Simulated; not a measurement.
# Ba2Ho4Ni2O10, PBE: a self-consistent calculation at fixed positions

Program: an electronic-structure code (development build), plane waves with its own PAW datasets. The cell is a slab in vacuum. It was generated, and needn't be a real material.

## Input

Lengths are in Å, energies in eV and positions fractional. Keys for the starting density, mixing and convergence are left out.

```yaml
crystal:
  lattice:
    - [5.797083, 0.0, 0.0]
    - [-0.207588, 3.743663, 0.0]
    - [0.0, 0.0, 22.450343]
  atoms:
    - { symbol: Ba, position: [0.359539, 0.58703, 0.212719] }
    - { symbol: Ba, position: [0.767239, 0.028218, 0.458723] }
    - { symbol: Ho, position: [0.883559, 0.581741, 0.111578] }
    - { symbol: Ho, position: [0.286985, 0.063265, 0.361323] }
    - { symbol: Ho, position: [0.403616, 0.055769, 0.062274] }
    - { symbol: Ho, position: [0.809218, 0.568446, 0.315439] }
    - { symbol: Ni, position: [0.844005, 0.046672, 0.21437] }
    - { symbol: Ni, position: [0.247356, 0.56326, 0.464748] }
    - { symbol: O, position: [0.169396, 0.578985, 0.038173] }
    - { symbol: O, position: [0.582941, 0.063319, 0.279278] }
    - { symbol: O, position: [0.657938, 0.562011, 0.035901] }
    - { symbol: O, position: [0.074646, 0.041884, 0.284698] }
    - { symbol: O, position: [0.112548, 0.087615, 0.136852] }
    - { symbol: O, position: [0.526633, 0.559171, 0.386964] }
    - { symbol: O, position: [0.639484, 0.03519, 0.139192] }
    - { symbol: O, position: [0.041152, 0.592118, 0.389559] }
    - { symbol: O, position: [0.861537, 0.587224, 0.212677] }
    - { symbol: O, position: [0.268272, 0.052361, 0.459437] }
kpoints:
  mp_grid: { grid: [3, 5, 1], shift: [0.0, 0.0, 0.0] }
magnetization:
  spin_polarized: false
scf:
  occupations: { method: fermi_dirac }
  lower_state_search: "off"
hamiltonian:
  pseudopotentials: { kind: paw }
  xc: pbe
basis:
  ecutwfc: 420
```

## Result

- Free energy: -74535.4194 eV per cell, -4140.8566 eV per atom (its zero depends on the PAW datasets)
- Energy extrapolated to zero smearing: -74534.0490 eV per cell
- Valence electrons: 200
- k-points at the start of the run: 8
- Spin: not polarised

Electrons near each atom are the smooth valence density's integral over a sphere (radii in Å: Ba 1.40, Ho 1.40, Ni 1.38, O 0.95). The spheres may overlap, only waves up to 11 Å⁻¹ are summed, and the values aren't ionic charges.

| Atom | Electrons |
|---|---|
| Ba 1 | 7.41 |
| Ba 2 | 7.37 |
| Ho 3 | 19.11 |
| Ho 4 | 19.18 |
| Ho 5 | 18.93 |
| Ho 6 | 19.15 |
| Ni 7 | 18.33 |
| Ni 8 | 17.93 |
| O 9 | 5.51 |
| O 10 | 5.63 |
| O 11 | 5.53 |
| O 12 | 5.66 |
| O 13 | 5.60 |
| O 14 | 5.63 |
| O 15 | 5.65 |
| O 16 | 5.68 |
| O 17 | 5.79 |
| O 18 | 5.69 |

Long-wave Fourier components of the smooth valence density, as its integral over the cell times exp(-iG·r), in electrons:

| h k l | d, Å | Re | Im |
|---|---|---|---|
| 0 0 1 | 22.450 | -3.68 | -128 |
| 0 0 2 | 11.225 | -0.01 | 0.57 |
| 0 0 3 | 7.483 | 0.90 | -47.6 |
| 1 0 0 | 5.788 | 10.1 | -1.49 |
| 0 0 4 | 5.613 | -7.32 | -11.1 |
| 1 0 1 | 5.605 | 13.3 | 8.27 |
| 1 0 -1 | 5.605 | -16.9 | 36.9 |
| 1 0 2 | 5.144 | 2.99 | -45.0 |
| 1 0 -2 | 5.144 | -40.8 | -33.2 |
| 1 0 3 | 4.579 | -47.6 | 6.59 |
| 1 0 -3 | 4.579 | 17.1 | -17.0 |
| 0 0 5 | 4.490 | -15.3 | -23.7 |
| 1 0 4 | 4.029 | 1.44 | 13.2 |
| 1 0 -4 | 4.029 | -9.22 | -9.38 |

This state isn't known to be the ground state.
